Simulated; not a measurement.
# NNa3, PBE: a self-consistent calculation at fixed positions

Program: an electronic-structure code (development build), plane waves with its own PAW datasets. The cell is strained, with displaced atoms. It was generated, and needn't be a real material.

## Input

Lengths are in Å, energies in eV and positions fractional. Keys for the starting density, mixing and convergence are left out.

```yaml
crystal:
  lattice:
    - [4.815053, 0.036043, -0.007769]
    - [0.036043, 4.900275, -0.014326]
    - [-0.007769, -0.014326, 4.917613]
  atoms:
    - { symbol: "N", position: [0.017989, 0.961235, 0.02586] }
    - { symbol: Na, position: [0.504967, 0.007406, 0.950734] }
    - { symbol: Na, position: [0.981632, 0.514089, 0.000259] }
    - { symbol: Na, position: [0.000846, 0.017643, 0.45646] }
kpoints:
  mp_grid: { grid: [4, 4, 4], shift: [0.0, 0.5, 0.0] }
magnetization:
  spin_polarized: false
scf:
  occupations: { method: fermi_dirac }
  lower_state_search: "off"
hamiltonian:
  pseudopotentials: { kind: paw }
  xc: pbe
basis:
  ecutwfc: 420
```

## Result

- Free energy: -4841.9226 eV per cell, -1210.4806 eV per atom (its zero depends on the PAW datasets)
- Energy extrapolated to zero smearing: -4841.9068 eV per cell
- Valence electrons: 32
- k-points at the start of the run: 32
- Spin: not polarised

Electrons near each atom are the smooth valence density's integral over a sphere (radii in Å: N 1.02, Na 1.40). The spheres may overlap, only waves up to 11 Å⁻¹ are summed, and the values aren't ionic charges.

| Atom | Electrons |
|---|---|
| N 1 | 4.51 |
| Na 2 | 8.33 |
| Na 3 | 8.37 |
| Na 4 | 8.41 |

Long-wave Fourier components of the smooth valence density, as its integral over the cell times exp(-iG·r), in electrons:

| h k l | d, Å | Re | Im |
|---|---|---|---|
| 0 0 1 | 4.918 | 12.4 | -0.53 |
| 0 1 0 | 4.900 | 12.4 | 0.63 |
| 1 0 0 | 4.815 | 12.4 | 0.54 |
| 0 1 -1 | 3.481 | -3.25 | 2.32 |
| 0 1 1 | 3.461 | -3.17 | 1.63 |
| 1 1 0 | 3.460 | -3.10 | 0.05 |
| 1 0 -1 | 3.446 | -2.43 | 5.25 |
| 1 0 1 | 3.435 | -2.72 | -4.01 |
| 1 -1 0 | 3.409 | -3.20 | -2.11 |
| 1 1 -1 | 2.838 | -15.5 | 5.67 |
| 1 1 1 | 2.821 | -16.0 | -2.77 |
| 1 -1 1 | 2.804 | -15.8 | -7.33 |
| 1 -1 -1 | 2.799 | -15.8 | 1.03 |
| 0 0 2 | 2.459 | 18.7 | 5.77 |

This state isn't known to be the ground state.
